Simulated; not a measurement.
# Ti4Zr6Ga6, r2SCAN: a self-consistent calculation at fixed positions

Program: an electronic-structure code (development build), plane waves with its own PAW datasets. The cell is strained, with displaced atoms. It was generated, and needn't be a real material.

## Input

Lengths are in Å, energies in eV and positions fractional. Keys for the starting density, mixing and convergence are left out.

```yaml
crystal:
  lattice:
    - [7.887533, -0.246096, 0.193375]
    - [-4.156892, 7.235945, -0.236484]
    - [0.134492, -0.112269, 5.506831]
  atoms:
    - { symbol: Ti, position: [0.338051, 0.67287, 0.963517] }
    - { symbol: Ti, position: [0.66322, 0.337479, 0.521119] }
    - { symbol: Ti, position: [0.654846, 0.327195, 0.013364] }
    - { symbol: Ti, position: [0.34283, 0.679647, 0.520602] }
    - { symbol: Zr, position: [0.247351, 0.01756, 0.25831] }
    - { symbol: Zr, position: [0.240416, 0.214964, 0.762859] }
    - { symbol: Zr, position: [0.003909, 0.250182, 0.273303] }
    - { symbol: Zr, position: [0.73963, 0.984513, 0.758562] }
    - { symbol: Zr, position: [0.764291, 0.750285, 0.243622] }
    - { symbol: Zr, position: [0.987969, 0.77198, 0.764234] }
    - { symbol: Ga, position: [0.619098, 0.98071, 0.249807] }
    - { symbol: Ga, position: [0.616331, 0.614694, 0.761609] }
    - { symbol: Ga, position: [0.996257, 0.598636, 0.245782] }
    - { symbol: Ga, position: [0.363093, 0.026702, 0.725697] }
    - { symbol: Ga, position: [0.393723, 0.401325, 0.233753] }
    - { symbol: Ga, position: [0.03748, 0.385196, 0.768098] }
kpoints:
  mp_grid: { grid: [3, 3, 4], shift: [0.5, 0.0, 0.0] }
magnetization:
  spin_polarized: false
scf:
  occupations: { method: fermi_dirac }
  lower_state_search: "off"
hamiltonian:
  pseudopotentials: { kind: paw }
  xc: r2scan
basis:
  ecutwfc: 500
```

## Result

- Free energy: -57934.6427 eV per cell, -3620.9152 eV per atom (its zero depends on the PAW datasets)
- Energy extrapolated to zero smearing: -57934.4008 eV per cell
- Valence electrons: 198
- k-points at the start of the run: 19
- Spin: not polarised

Electrons near each atom are the smooth valence density's integral over a sphere (radii in Å: Ti 1.40, Zr 1.40, Ga 1.40). The spheres may overlap, only waves up to 11 Å⁻¹ are summed, and the values aren't ionic charges.

| Atom | Electrons |
|---|---|
| Ti 1 | 10.87 |
| Ti 2 | 10.74 |
| Ti 3 | 10.76 |
| Ti 4 | 10.77 |
| Zr 5 | 9.92 |
| Zr 6 | 10.20 |
| Zr 7 | 9.95 |
| Zr 8 | 9.93 |
| Zr 9 | 9.97 |
| Zr 10 | 10.07 |
| Ga 11 | 12.32 |
| Ga 12 | 12.44 |
| Ga 13 | 12.25 |
| Ga 14 | 12.68 |
| Ga 15 | 12.32 |
| Ga 16 | 12.29 |

Long-wave Fourier components of the smooth valence density, as its integral over the cell times exp(-iG·r), in electrons:

| h k l | d, Å | Re | Im |
|---|---|---|---|
| 0 1 0 | 7.099 | -9.87 | 0.01 |
| 1 -1 0 | 7.064 | -2.89 | -0.91 |
| 1 0 0 | 6.715 | -12.9 | -2.44 |
| 0 0 1 | 5.499 | 2.40 | 4.02 |
| 1 -1 1 | 4.474 | 3.71 | 3.85 |
| 0 1 -1 | 4.429 | -2.52 | -1.87 |
| 1 0 1 | 4.302 | 6.46 | -0.61 |
| 0 1 1 | 4.270 | -4.99 | 2.98 |
| 1 -1 -1 | 4.216 | 2.18 | -1.74 |
| 1 0 -1 | 4.209 | -5.33 | 3.02 |
| 1 -2 0 | 4.167 | 1.12 | -3.57 |
| 1 1 0 | 3.953 | -12.1 | -2.29 |
| 2 -1 0 | 3.935 | -8.49 | 2.83 |
| 0 2 0 | 3.549 | -3.76 | -1.18 |

This state isn't known to be the ground state.
